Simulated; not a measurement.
# Ge2O10Li2Ta2, PBE: a self-consistent calculation at fixed positions

Program: an electronic-structure code (development build), plane waves with its own PAW datasets. The cell is strained, with displaced atoms. It was generated, and needn't be a real material.

## Input

Lengths are in Å, energies in eV and positions fractional. Keys for the starting density, mixing and convergence are left out.

```yaml
crystal:
  lattice:
    - [3.862359, 4.1323, -0.00259]
    - [3.877175, -4.146129, -0.00094]
    - [3.779807, -0.005423, -6.665523]
  atoms:
    - { symbol: Ge, position: [0.376134, 0.646037, 0.731116] }
    - { symbol: Ge, position: [0.62333, 0.339326, 0.265497] }
    - { symbol: O, position: [0.701208, 0.710477, 0.667526] }
    - { symbol: O, position: [0.2817, 0.274213, 0.857883] }
    - { symbol: O, position: [0.301356, 0.335527, 0.339653] }
    - { symbol: O, position: [0.668502, 0.705234, 0.152367] }
    - { symbol: O, position: [0.213509, 0.75752, 0.945673] }
    - { symbol: O, position: [0.246415, 0.769729, 0.578072] }
    - { symbol: O, position: [0.74733, 0.222018, 0.086582] }
    - { symbol: O, position: [0.770834, 0.222579, 0.423778] }
    - { symbol: O, position: [0.04847, 0.936608, 0.26199] }
    - { symbol: O, position: [0.937091, 0.075523, 0.732002] }
    - { symbol: Li, position: [0.335028, 0.731206, 0.234377] }
    - { symbol: Li, position: [0.713071, 0.2967, 0.767827] }
    - { symbol: Ta, position: [0.036572, 0.990707, 0.006928] }
    - { symbol: Ta, position: [0.010671, 0.011646, 0.487862] }
kpoints:
  mp_grid: { grid: [4, 4, 3], shift: [0.5, 0.0, 0.5] }
magnetization:
  spin_polarized: false
scf:
  occupations: { method: fermi_dirac }
  lower_state_search: "off"
hamiltonian:
  pseudopotentials: { kind: paw }
  xc: pbe
basis:
  ecutwfc: 420
```

## Result

- Free energy: -34547.0011 eV per cell, -2159.1876 eV per atom (its zero depends on the PAW datasets)
- Energy extrapolated to zero smearing: -34547.0011 eV per cell
- Valence electrons: 120
- k-points at the start of the run: 24
- Spin: not polarised

Electrons near each atom are the smooth valence density's integral over a sphere (radii in Å: Ge 1.40, O 0.95, Li 1.40, Ta 1.40). The spheres may overlap, only waves up to 11 Å⁻¹ are summed, and the values aren't ionic charges.

| Atom | Electrons |
|---|---|
| Ge 1 | 14.90 |
| Ge 2 | 15.21 |
| O 3 | 5.79 |
| O 4 | 5.82 |
| O 5 | 5.81 |
| O 6 | 5.67 |
| O 7 | 5.81 |
| O 8 | 5.92 |
| O 9 | 5.79 |
| O 10 | 5.87 |
| O 11 | 5.89 |
| O 12 | 5.74 |
| Li 13 | 3.38 |
| Li 14 | 2.99 |
| Ta 15 | 12.12 |
| Ta 16 | 11.83 |

Long-wave Fourier components of the smooth valence density, as its integral over the cell times exp(-iG·r), in electrons:

| h k l | d, Å | Re | Im |
|---|---|---|---|
| 0 0 1 | 6.664 | -1.96 | -2.53 |
| 0 1 0 | 5.231 | 11.4 | -0.51 |
| 1 0 0 | 5.214 | 5.84 | -2.35 |
| 0 1 1 | 5.194 | -19.0 | 0.14 |
| 1 0 1 | 5.179 | 17.4 | -0.94 |
| 1 -1 0 | 4.139 | 17.2 | 1.37 |
| 1 1 1 | 3.869 | 1.85 | -3.45 |
| 1 -1 1 | 3.517 | -21.4 | -3.96 |
| 1 -1 -1 | 3.515 | 20.9 | -4.34 |
| 0 1 -1 | 3.512 | 18.1 | 1.90 |
| 1 0 -1 | 3.506 | -14.8 | -2.78 |
| 0 1 2 | 3.479 | 42.9 | 0.39 |
| 1 0 2 | 3.475 | 37.6 | -2.01 |
| 1 1 0 | 3.365 | 51.0 | -1.43 |

This state isn't known to be the ground state.
